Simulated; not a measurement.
# O8S2Cd2, r2SCAN: a self-consistent calculation at fixed positions

Program: an electronic-structure code (development build), plane waves with its own PAW datasets. The cell is a slab in vacuum. It was generated, and needn't be a real material.

## Input

Lengths are in Å, energies in eV and positions fractional. Keys for the starting density, mixing and convergence are left out.

```yaml
crystal:
  lattice:
    - [11.379405, 0.0, 0.0]
    - [0.022171, 4.606587, 0.0]
    - [0.0, 0.0, 19.63937951]
  atoms:
    - { symbol: O, position: [0.675574, 0.353761, 0.56588972] }
    - { symbol: O, position: [0.335464, 0.649445, 0.50131603] }
    - { symbol: S, position: [0.978324, 0.676609, 0.4328039] }
    - { symbol: S, position: [0.324033, 0.295357, 0.49926322] }
    - { symbol: O, position: [0.886798, 0.699712, 0.4768956] }
    - { symbol: O, position: [0.216054, 0.32834, 0.54379859] }
    - { symbol: Cd, position: [0.818526, 0.160685, 0.51285537] }
    - { symbol: Cd, position: [0.16093, 0.821654, 0.5671961] }
    - { symbol: O, position: [0.10306, 0.825801, 0.47523181] }
    - { symbol: O, position: [0.648499, 0.838323, 0.50635829] }
    - { symbol: O, position: [0.425865, 0.195162, 0.53604015] }
    - { symbol: O, position: [0.301466, 0.188121, 0.43522751] }
kpoints:
  mp_grid: { grid: [2, 4, 1], shift: [0.0, 0.5, 0.0] }
magnetization:
  spin_polarized: false
scf:
  occupations: { method: fermi_dirac }
  lower_state_search: "off"
hamiltonian:
  pseudopotentials: { kind: paw }
  xc: r2scan
efield:
  axis: 3
  dipole_correction: true
  amplitude: 0.206
basis:
  ecutwfc: 500
```

## Result

- Free energy: -22874.9427 eV per cell, -1906.2452 eV per atom (its zero depends on the PAW datasets)
- Energy extrapolated to zero smearing: -22874.7813 eV per cell
- Valence electrons: 100
- k-points at the start of the run: 4
- Spin: not polarised

Electrons near each atom are the smooth valence density's integral over a sphere (radii in Å: O 0.95, S 1.32, Cd 1.40). The spheres may overlap, only waves up to 11 Å⁻¹ are summed, and the values aren't ionic charges.

| Atom | Electrons |
|---|---|
| O 1 | 5.23 |
| O 2 | 5.66 |
| S 3 | 7.11 |
| S 4 | 10.08 |
| O 5 | 6.07 |
| O 6 | 5.90 |
| Cd 7 | 18.52 |
| Cd 8 | 18.68 |
| O 9 | 5.65 |
| O 10 | 5.16 |
| O 11 | 5.90 |
| O 12 | 6.03 |

Long-wave Fourier components of the smooth valence density, as its integral over the cell times exp(-iG·r), in electrons:

| h k l | d, Å | Re | Im |
|---|---|---|---|
| 0 0 1 | 19.639 | -95.1 | 8.63 |
| 1 0 0 | 11.379 | 14.7 | -11.9 |
| 1 0 1 | 9.846 | -10.7 | 9.90 |
| 1 0 -1 | 9.846 | -16.5 | 10.4 |
| 0 0 2 | 9.820 | 81.7 | -15.8 |
| 1 0 2 | 7.434 | 5.43 | -4.90 |
| 1 0 -2 | 7.434 | 15.7 | -6.02 |
| 0 0 3 | 6.546 | -62.8 | 20.4 |
| 2 0 0 | 5.690 | -28.7 | 2.86 |
| 1 0 3 | 5.674 | -0.31 | -2.16 |
| 1 0 -3 | 5.674 | -12.6 | -0.16 |
| 2 0 1 | 5.465 | 36.0 | -10.4 |
| 2 0 -1 | 5.465 | 18.8 | 2.29 |
| 2 0 2 | 4.923 | -38.9 | 18.8 |

This state isn't known to be the ground state.
